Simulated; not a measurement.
# O2Cs2Cu2, B3LYP: a self-consistent calculation at fixed positions

Program: an electronic-structure code (development build), plane waves with its own PAW datasets. The cell matches entry 1536681 of the Crystallography Open Database, at 0.963 times its volume per atom.

## Input

Lengths are in Å, energies in eV and positions fractional. Keys for the starting density, mixing and convergence are left out.

```yaml
crystal:
  lattice:
    - [-5.02260635, 0.0, 0.0]
    - [0.0, -5.05519503, 2.91273642]
    - [0.0, 5.05519503, 2.91273642]
  atoms:
    - { symbol: O, position: [0.75, 0.1337, 0.8679] }
    - { symbol: O, position: [0.25, 0.8679, 0.1337] }
    - { symbol: Cs, position: [0.75, 0.6725, 0.3275] }
    - { symbol: Cs, position: [0.25, 0.3275, 0.6725] }
    - { symbol: Cu, position: [0.0, 0.0062, 0.0062], spin: 1.0 }
    - { symbol: Cu, position: [0.5, 0.0062, 0.0062], spin: 1.0 }
kpoints:
  mp_grid: { grid: [2, 2, 2], shift: [0, 0, 0] }
magnetization:
  spin_polarized: true
scf:
  occupations: { method: gaussian, width: 0.1433 }
hamiltonian:
  pseudopotentials: { kind: paw }
  xc: b3lyp
basis:
  ecutwfc: 420
```

## Result

The hybrid ran on the mesh above. Its free energy and density were then corrected to a 4×4×4 mesh, by adding the change that a BLYP run showed between the two meshes.

- Free energy: -25778.1494 eV per cell, -4296.3582 eV per atom (its zero depends on the PAW datasets)
- Valence electrons: 68
- k-points at the start of the run: 6
- Spin: collinear, with every site's spin moment under 0.01 μB

Electrons near each atom are the smooth valence density's integral over a sphere (radii in Å: O 0.95, Cs 1.40, Cu 1.40). The spheres may overlap, only waves up to 11 Å⁻¹ are summed, and the values aren't ionic charges.

| Atom | Electrons |
|---|---|
| O 1 | 5.69 |
| O 2 | 5.69 |
| Cs 3 | 6.70 |
| Cs 4 | 6.70 |
| Cu 5 | 19.18 |
| Cu 6 | 19.18 |

Long-wave Fourier components of the smooth valence density, as the integral over the cell of the density times exp(-iG·r), in electrons:

| h k l | d, Å | Re | Im |
|---|---|---|---|
| 0 1 -1 | 5.055 | 26.4 | 0.00 |
| 0 0 1 | 5.048 | 36.3 | -1.38 |
| 0 1 0 | 5.048 | 36.3 | -1.38 |
| 1 1 -1 | 3.563 | 16.8 | 0.00 |
| 1 -1 1 | 3.563 | -16.8 | 0.00 |
| 1 0 1 | 3.560 | -0.31 | 0.03 |
| 1 0 -1 | 3.560 | 0.31 | 0.03 |
| 1 1 0 | 3.560 | 0.31 | -0.03 |
| 1 -1 0 | 3.560 | -0.31 | -0.03 |
| 0 1 -2 | 2.917 | 27.1 | 1.09 |
| 0 2 -1 | 2.917 | 27.1 | -1.09 |
| 0 1 1 | 2.913 | 43.1 | -2.33 |
| 0 2 -2 | 2.528 | 17.6 | 0.00 |
| 0 0 2 | 2.524 | 23.6 | -2.07 |

This state isn't known to be the ground state.
